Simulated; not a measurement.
# Li3Ni2F4, PBE +U: a self-consistent calculation at fixed positions

Program: an electronic-structure code (development build), plane waves with its own PAW datasets. The cell is a known structure type with other elements put in, at an estimated volume. It was generated, and needn't be a real material.

## Input

Lengths are in Å, energies in eV and positions fractional. Keys for the starting density, mixing and convergence are left out.

```yaml
crystal:
  lattice:
    - [0.0, 2.87419013, 0.0]
    - [5.1451925, -1.43709507, 0.0]
    - [-1.49214779, 1.43709507, -6.56323999]
  atoms:
    - { symbol: Li, position: [0.0, 0.5, 0.5] }
    - { symbol: Li, position: [0.362, 0.592, 0.868] }
    - { symbol: Li, position: [0.638, 0.408, 0.132] }
    - { symbol: Ni, position: [0.1609, 0.0489, 0.7271], spin: 2.0 }
    - { symbol: Ni, position: [0.8391, 0.9511, 0.2729], spin: -2.0 }
    - { symbol: F, position: [0.5671, 0.79, 0.6558] }
    - { symbol: F, position: [0.4329, 0.21, 0.3442] }
    - { symbol: F, position: [0.2564, 0.6917, 0.1789] }
    - { symbol: F, position: [0.7436, 0.3083, 0.8211] }
kpoints:
  mp_grid: { grid: [7, 4, 3], shift: [0.5, 0.0, 0.5] }
magnetization:
  spin_polarized: true
scf:
  occupations: { method: fermi_dirac }
  lower_state_search: "off"
hamiltonian:
  pseudopotentials: { kind: paw }
  xc: pbe
  hubbard:
    projectors: all-electron-ortho-atomic
    sites: [{ species: Ni, l: d, u_eff: 4.45 }]
basis:
  ecutwfc: 420
```

## Result

- Free energy: -15526.8969 eV per cell, -1725.2108 eV per atom (its zero depends on the PAW datasets)
- Energy extrapolated to zero smearing: -15526.8797 eV per cell
- Valence electrons: 73
- k-points at the start of the run: 43
- Spin: collinear
- Total spin moment of the cell: about 0.0 μB

Electrons near each atom are the smooth valence density's integral over a sphere (radii in Å: Li 1.40, Ni 1.38, F 0.96). The spheres may overlap, only waves up to 11 Å⁻¹ are summed, and the values aren't ionic charges. The spin moments are the program's own, from other spheres that don't overlap.

| Atom | Electrons | Spin moment, μB |
|---|---|---|
| Li 1 | 2.73 | 0.00 |
| Li 2 | 3.31 | 0.00 |
| Li 3 | 3.31 | 0.00 |
| Ni 4 | 17.89 | 0.94 |
| Ni 5 | 17.89 | -0.94 |
| F 6 | 6.76 | 0.03 |
| F 7 | 6.76 | -0.03 |
| F 8 | 6.76 | -0.03 |
| F 9 | 6.76 | 0.03 |

Long-wave Fourier components of the smooth valence density, as its integral over the cell times exp(-iG·r), in electrons:

| h k l | d, Å | Re | Im |
|---|---|---|---|
| 0 0 1 | 6.563 | -5.55 | 0.00 |
| 0 1 0 | 5.017 | 23.2 | 0.00 |
| 0 1 -1 | 4.496 | -16.3 | 0.00 |
| 0 1 1 | 3.618 | -0.12 | 0.00 |
| 0 0 2 | 3.282 | -36.9 | 0.00 |
| 0 1 -2 | 3.076 | -38.7 | 0.00 |
| 1 -1 1 | 2.738 | 3.52 | 0.00 |
| 1 0 0 | 2.738 | 3.52 | 0.00 |
| 1 0 1 | 2.671 | 10.9 | 0.00 |
| 1 -1 0 | 2.671 | 10.9 | 0.00 |
| 0 2 -1 | 2.538 | -8.63 | 0.00 |
| 0 2 0 | 2.509 | 7.63 | 0.00 |
| 0 1 2 | 2.504 | -10.8 | 0.00 |
| 1 0 -1 | 2.403 | -10.8 | 0.00 |

This state isn't known to be the ground state.
